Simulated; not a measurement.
# Ca2IP, r2SCAN: a self-consistent calculation at fixed positions

Program: an electronic-structure code (development build), plane waves with its own PAW datasets. The cell is strained, with displaced atoms. It was generated, and needn't be a real material.

## Input

Lengths are in Å, energies in eV and positions fractional. Keys for the starting density, mixing and convergence are left out.

```yaml
crystal:
  lattice:
    - [4.272365, 0.006058, 0.115069]
    - [-2.130936, 3.873278, -0.049471]
    - [-1.936956, 1.305054, 7.473167]
  atoms:
    - { symbol: Ca, position: [0.222468, 0.755762, 0.683389] }
    - { symbol: Ca, position: [0.782663, 0.242431, 0.316332] }
    - { symbol: I, position: [0.007608, 0.003059, 0.992947] }
    - { symbol: P, position: [0.508132, 0.527999, 0.498194] }
kpoints:
  mp_grid: { grid: [5, 5, 3], shift: [0.0, 0.0, 0.0] }
magnetization:
  spin_polarized: false
scf:
  occupations: { method: fermi_dirac }
  lower_state_search: "off"
hamiltonian:
  pseudopotentials: { kind: paw }
  xc: r2scan
basis:
  ecutwfc: 500
```

## Result

- Free energy: -11936.9646 eV per cell, -2984.2412 eV per atom (its zero depends on the PAW datasets)
- Energy extrapolated to zero smearing: -11936.9646 eV per cell
- Valence electrons: 42
- k-points at the start of the run: 38
- Spin: not polarised

Electrons near each atom are the smooth valence density's integral over a sphere (radii in Å: Ca 1.40, I 1.40, P 1.39). The spheres may overlap, only waves up to 11 Å⁻¹ are summed, and the values aren't ionic charges.

| Atom | Electrons |
|---|---|
| Ca 1 | 8.41 |
| Ca 2 | 8.39 |
| I 3 | 15.15 |
| P 4 | 4.56 |

Long-wave Fourier components of the smooth valence density, as the integral over the cell of the density times exp(-iG·r), in electrons:

| h k l | d, Å | Re | Im |
|---|---|---|---|
| 0 0 1 | 7.520 | 3.80 | 0.63 |
| 0 1 0 | 3.818 | 9.80 | 0.31 |
| 0 0 2 | 3.760 | 6.06 | 1.12 |
| 1 0 0 | 3.722 | 11.6 | -0.47 |
| 0 1 1 | 3.671 | 2.55 | -0.24 |
| 1 -1 -1 | 3.658 | 11.4 | -1.24 |
| 1 -1 0 | 3.593 | 1.90 | 0.28 |
| 1 0 -1 | 3.502 | 1.73 | -1.01 |
| 1 0 1 | 3.191 | 22.4 | -0.27 |
| 0 1 -1 | 3.188 | 23.2 | -1.04 |
| 1 -1 -2 | 3.052 | 21.4 | -1.20 |
| 0 1 2 | 2.946 | 16.1 | 1.02 |
| 1 -1 1 | 2.942 | 14.9 | -0.23 |
| 1 0 -2 | 2.814 | 14.4 | -1.30 |

This state isn't known to be the ground state.
